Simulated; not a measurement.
# O6Tl6F2C2, a composed functional: a self-consistent calculation at fixed positions

Program: an electronic-structure code (development build), plane waves with its own PAW datasets. The cell matches entry 2106817 of the Crystallography Open Database, at 0.972 times its volume per atom.

## Input

Lengths are in Å, energies in eV and positions fractional. Keys for the starting density, mixing and convergence are left out.

```yaml
crystal:
  lattice:
    - [3.770404, 6.353822, 0.0]
    - [-3.668381, 6.353822, 0.0]
    - [0.0, 0.0, 6.01145]
  atoms:
    - { symbol: O, position: [0.6764, 0.5051, 0.25] }
    - { symbol: O, position: [0.3236, 0.4949, 0.75] }
    - { symbol: O, position: [0.8114, 0.1746, 0.25] }
    - { symbol: O, position: [0.1886, 0.8254, 0.75] }
    - { symbol: O, position: [0.0142, 0.3028, 0.25] }
    - { symbol: O, position: [0.9858, 0.6972, 0.75] }
    - { symbol: Tl, position: [0.25, 0.908, 0.25] }
    - { symbol: Tl, position: [0.75, 0.092, 0.75] }
    - { symbol: Tl, position: [0.8417, 0.7471, 0.25] }
    - { symbol: Tl, position: [0.1583, 0.2529, 0.75] }
    - { symbol: F, position: [0.5, 0.0, 0.0] }
    - { symbol: F, position: [0.5, 0.0, 0.5] }
    - { symbol: C, position: [0.8303, 0.3271, 0.25] }
    - { symbol: C, position: [0.1697, 0.6729, 0.75] }
    - { symbol: Tl, position: [0.4074, 0.3437, 0.25] }
    - { symbol: Tl, position: [0.5926, 0.6563, 0.75] }
kpoints:
  mp_grid: { grid: [3, 3, 3], shift: [0.0, 0.0, 0.5] }
magnetization:
  spin_polarized: false
scf:
  occupations: { method: fermi_dirac }
  lower_state_search: "off"
hamiltonian:
  pseudopotentials: { kind: paw }
  xc: { exchange: { slater: 0.19, b88: 0.81 }, correlation: lyp }
basis:
  ecutwfc: 420
```

## Result

- Free energy: -73836.1965 eV per cell, -4614.7623 eV per atom (its zero depends on the PAW datasets)
- Energy extrapolated to zero smearing: -73836.1965 eV per cell
- Valence electrons: 136
- k-points at the start of the run: 10
- Spin: not polarised

Electrons near each atom are the smooth valence density's integral over a sphere (radii in Å: O 0.95, Tl 1.40, F 0.96, C 1.06). The spheres may overlap, only waves up to 11 Å⁻¹ are summed, and the values aren't ionic charges.

| Atom | Electrons |
|---|---|
| O 1 | 6.00 |
| O 2 | 6.00 |
| O 3 | 6.09 |
| O 4 | 6.09 |
| O 5 | 5.94 |
| O 6 | 5.94 |
| Tl 7 | 11.15 |
| Tl 8 | 11.15 |
| Tl 9 | 11.15 |
| Tl 10 | 11.15 |
| F 11 | 6.64 |
| F 12 | 6.64 |
| C 13 | 6.61 |
| C 14 | 6.61 |
| Tl 15 | 11.15 |
| Tl 16 | 11.15 |

Long-wave Fourier components of the smooth valence density, as its integral over the cell times exp(-iG·r), in electrons:

| h k l | d, Å | Re | Im |
|---|---|---|---|
| 1 0 0 | 6.442 | -6.02 | 0.00 |
| 0 1 0 | 6.397 | 6.19 | 0.00 |
| 1 1 0 | 6.354 | -4.81 | 0.00 |
| 1 0 1 | 4.395 | 9.91 | 0.00 |
| 1 0 -1 | 4.395 | -9.91 | 0.00 |
| 0 1 1 | 4.381 | -10.7 | 0.00 |
| 0 1 -1 | 4.381 | 10.7 | 0.00 |
| 1 1 1 | 4.367 | -10.1 | 0.00 |
| 1 1 -1 | 4.367 | 10.1 | 0.00 |
| 1 -1 0 | 3.719 | -0.99 | 0.00 |
| 2 1 0 | 3.694 | 1.16 | 0.00 |
| 1 2 0 | 3.668 | -2.27 | 0.00 |
| 2 0 0 | 3.221 | -8.90 | 0.00 |
| 0 2 0 | 3.199 | -8.89 | 0.00 |

This state isn't known to be the ground state.
